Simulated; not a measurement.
# N4H8RhCl2, r2SCAN: a self-consistent calculation at fixed positions

Program: an electronic-structure code (development build), plane waves with its own PAW datasets. The cell is a known structure type with other elements put in, at an estimated volume. It was generated, and needn't be a real material.

## Input

Lengths are in Å, energies in eV and positions fractional. Keys for the starting density, mixing and convergence are left out.

```yaml
crystal:
  lattice:
    - [4.555602, 4.018763, 0.0]
    - [4.555602, -4.018763, 0.0]
    - [1.15039, 0.0, -4.148176]
  atoms:
    - { symbol: "N", position: [0.2477, 0.8489, 0.6113] }
    - { symbol: "N", position: [0.1511, 0.7523, 0.3887] }
    - { symbol: "N", position: [0.7523, 0.1511, 0.3887] }
    - { symbol: "N", position: [0.8489, 0.2477, 0.6113] }
    - { symbol: H, position: [0.33, 0.988, 0.48] }
    - { symbol: H, position: [0.012, 0.67, 0.52] }
    - { symbol: H, position: [0.67, 0.012, 0.52] }
    - { symbol: H, position: [0.988, 0.33, 0.48] }
    - { symbol: Rh, position: [0.0, 0.0, 0.0] }
    - { symbol: Cl, position: [0.283, 0.283, 0.0] }
    - { symbol: Cl, position: [0.717, 0.717, 0.0] }
    - { symbol: H, position: [0.367, 0.729, 0.703] }
    - { symbol: H, position: [0.271, 0.633, 0.297] }
    - { symbol: H, position: [0.633, 0.271, 0.297] }
    - { symbol: H, position: [0.729, 0.367, 0.703] }
kpoints:
  mp_grid: { grid: [3, 3, 4], shift: [0.5, 0.5, 0.0] }
magnetization:
  spin_polarized: false
scf:
  occupations: { method: gaussian, width: 0.1264 }
  lower_state_search: "off"
hamiltonian:
  pseudopotentials: { kind: paw }
  xc: r2scan
basis:
  ecutwfc: 500
```

## Result

- Free energy: -10253.1991 eV per cell, -683.5466 eV per atom (its zero depends on the PAW datasets)
- Energy extrapolated to zero smearing: -10253.1783 eV per cell
- Valence electrons: 59
- k-points at the start of the run: 14
- Spin: not polarised

Electrons near each atom are the smooth valence density's integral over a sphere (radii in Å: N 1.02, H 0.66, Rh 1.40, Cl 1.28). The spheres may overlap, only waves up to 11 Å⁻¹ are summed, and the values aren't ionic charges.

| Atom | Electrons |
|---|---|
| N 1 | 5.41 |
| N 2 | 5.41 |
| N 3 | 5.41 |
| N 4 | 5.41 |
| H 5 | 0.92 |
| H 6 | 0.92 |
| H 7 | 0.92 |
| H 8 | 0.92 |
| Rh 9 | 15.99 |
| Cl 10 | 6.21 |
| Cl 11 | 6.21 |
| H 12 | 0.92 |
| H 13 | 0.92 |
| H 14 | 0.92 |
| H 15 | 0.92 |

Long-wave Fourier components of the smooth valence density, as its integral over the cell times exp(-iG·r), in electrons:

| h k l | d, Å | Re | Im |
|---|---|---|---|
| 0 1 0 | 5.928 | 17.4 | 0.00 |
| 1 0 0 | 5.928 | 17.4 | 0.00 |
| 1 1 0 | 4.390 | 18.7 | 0.00 |
| 0 0 1 | 4.148 | 7.37 | 0.00 |
| 1 -1 0 | 4.019 | 6.56 | 0.00 |
| 0 1 1 | 3.730 | 7.22 | 0.00 |
| 1 0 1 | 3.730 | 7.22 | 0.00 |
| 1 1 1 | 3.521 | 1.82 | 0.00 |
| 0 1 -1 | 3.143 | 5.59 | 0.00 |
| 1 0 -1 | 3.143 | 5.59 | 0.00 |
| 0 2 0 | 2.964 | -5.24 | 0.00 |
| 2 0 0 | 2.964 | -5.24 | 0.00 |
| 1 -1 1 | 2.886 | 26.4 | 0.00 |
| 1 -1 -1 | 2.886 | 26.4 | 0.00 |

This state isn't known to be the ground state.
